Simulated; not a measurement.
# Cs, a composed functional: a self-consistent calculation at fixed positions

Program: an electronic-structure code (development build), plane waves with its own PAW datasets. The system is an isolated atom, molecule or cluster in a periodic box.

## Input

Lengths are in Å, energies in eV and positions fractional. Keys for the starting density, mixing and convergence are left out.

```yaml
crystal:
  lattice:
    - [8.205227, 0.0, 0.0]
    - [0.0, 8.205227, 0.0]
    - [0.0, 0.0, 8.205227]
  atoms:
    - { symbol: Cs, position: [0.5, 0.5, 0.5], spin: 1.0 }
kpoints:
  mp_grid: { grid: [1, 1, 1], shift: [0.0, 0.0, 0.0] }
magnetization:
  spin_polarized: true
scf:
  occupations: { method: gaussian, width: 0.06 }
hamiltonian:
  pseudopotentials: { kind: paw }
  xc: { exchange: slater, correlation: pbe }
basis:
  ecutwfc: 420
```

## Result

- Free energy: -5440.9569 eV per cell, -5440.9569 eV per atom (its zero depends on the PAW datasets)
- Energy extrapolated to zero smearing: -5440.9569 eV per cell
- Valence electrons: 9
- k-points at the start of the run: 1
- Spin: collinear
- Total spin moment of the cell: about 1.0 μB

Electrons near each atom are the smooth valence density's integral over a sphere (radii in Å: Cs 1.40). The spheres may overlap, only waves up to 11 Å⁻¹ are summed, and the values aren't ionic charges. The spin moments are the program's own, from other spheres that don't overlap.

| Atom | Electrons | Spin moment, μB |
|---|---|---|
| Cs 1 | 6.65 | 0.60 |

Long-wave Fourier components of the smooth valence density, as its integral over the cell times exp(-iG·r), in electrons:

| h k l | d, Å | Re | Im |
|---|---|---|---|
| 0 0 1 | 8.205 | -7.26 | 0.00 |
| 0 1 0 | 8.205 | -7.26 | 0.00 |
| 1 0 0 | 8.205 | -7.26 | 0.00 |
| 0 1 1 | 5.802 | 6.25 | 0.00 |
| 0 1 -1 | 5.802 | 6.25 | 0.00 |
| 1 0 1 | 5.802 | 6.25 | 0.00 |
| 1 0 -1 | 5.802 | 6.25 | 0.00 |
| 1 1 0 | 5.802 | 6.25 | 0.00 |
| 1 -1 0 | 5.802 | 6.25 | 0.00 |
| 1 1 1 | 4.737 | -5.47 | 0.00 |
| 1 1 -1 | 4.737 | -5.47 | 0.00 |
| 1 -1 1 | 4.737 | -5.47 | 0.00 |
| 1 -1 -1 | 4.737 | -5.47 | 0.00 |
| 0 0 2 | 4.103 | 4.82 | 0.00 |

This state isn't known to be the ground state.
